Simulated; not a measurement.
# PtOsSb, a composed functional: a self-consistent calculation at fixed positions

Program: an electronic-structure code (development build), plane waves with its own PAW datasets. The cell is a known structure type with other elements put in, then strained and with its atoms displaced. It was generated, and needn't be a real material.

## Input

Lengths are in Å, energies in eV and positions fractional. Keys for the starting density, mixing and convergence are left out.

```yaml
crystal:
  lattice:
    - [-0.083472, 3.263534, 3.275958]
    - [3.061582, 0.011221, 3.181265]
    - [3.081048, 3.188308, -0.008246]
  atoms:
    - { symbol: Pt, position: [0.249303, 0.240197, 0.237687] }
    - { symbol: Os, position: [0.008901, 0.987125, 0.009518] }
    - { symbol: Sb, position: [0.493468, 0.498244, 0.508917] }
kpoints:
  mp_grid: { grid: [5, 5, 5], shift: [0.5, 0.0, 0.5] }
magnetization:
  spin_polarized: false
scf:
  occupations: { method: fermi_dirac }
  lower_state_search: "off"
hamiltonian:
  pseudopotentials: { kind: paw }
  xc: { exchange: r2scan, correlation: pbesol }
basis:
  ecutwfc: 500
```

## Result

- Free energy: -30466.7469 eV per cell, -10155.5823 eV per atom (its zero depends on the PAW datasets)
- Energy extrapolated to zero smearing: -30466.6694 eV per cell
- Valence electrons: 49
- k-points at the start of the run: 63
- Spin: not polarised

Electrons near each atom are the smooth valence density's integral over a sphere (radii in Å: Pt 1.40, Os 1.40, Sb 1.40). The spheres may overlap, only waves up to 11 Å⁻¹ are summed, and the values aren't ionic charges.

| Atom | Electrons |
|---|---|
| Pt 1 | 17.13 |
| Os 2 | 14.59 |
| Sb 3 | 13.04 |

Long-wave Fourier components of the smooth valence density, as its integral over the cell times exp(-iG·r), in electrons:

| h k l | d, Å | Re | Im |
|---|---|---|---|
| 1 0 0 | 3.778 | 0.71 | -14.0 |
| 0 0 1 | 3.662 | 1.61 | -12.8 |
| 1 1 1 | 3.646 | -1.18 | 12.2 |
| 0 1 0 | 3.632 | 1.38 | -11.9 |
| 1 1 0 | 3.231 | 7.53 | -0.05 |
| 1 0 1 | 3.219 | 7.47 | -2.24 |
| 0 1 1 | 3.111 | 7.39 | -1.77 |
| 2 1 1 | 2.311 | 21.4 | 0.85 |
| 1 0 -1 | 2.278 | 20.9 | 0.09 |
| 1 -1 0 | 2.259 | 20.7 | -1.12 |
| 0 1 -1 | 2.251 | 20.6 | 1.20 |
| 1 1 2 | 2.216 | 20.0 | 0.69 |
| 1 2 1 | 2.206 | 20.0 | 1.86 |
| 2 1 0 | 1.976 | -1.15 | 5.42 |

This state isn't known to be the ground state.
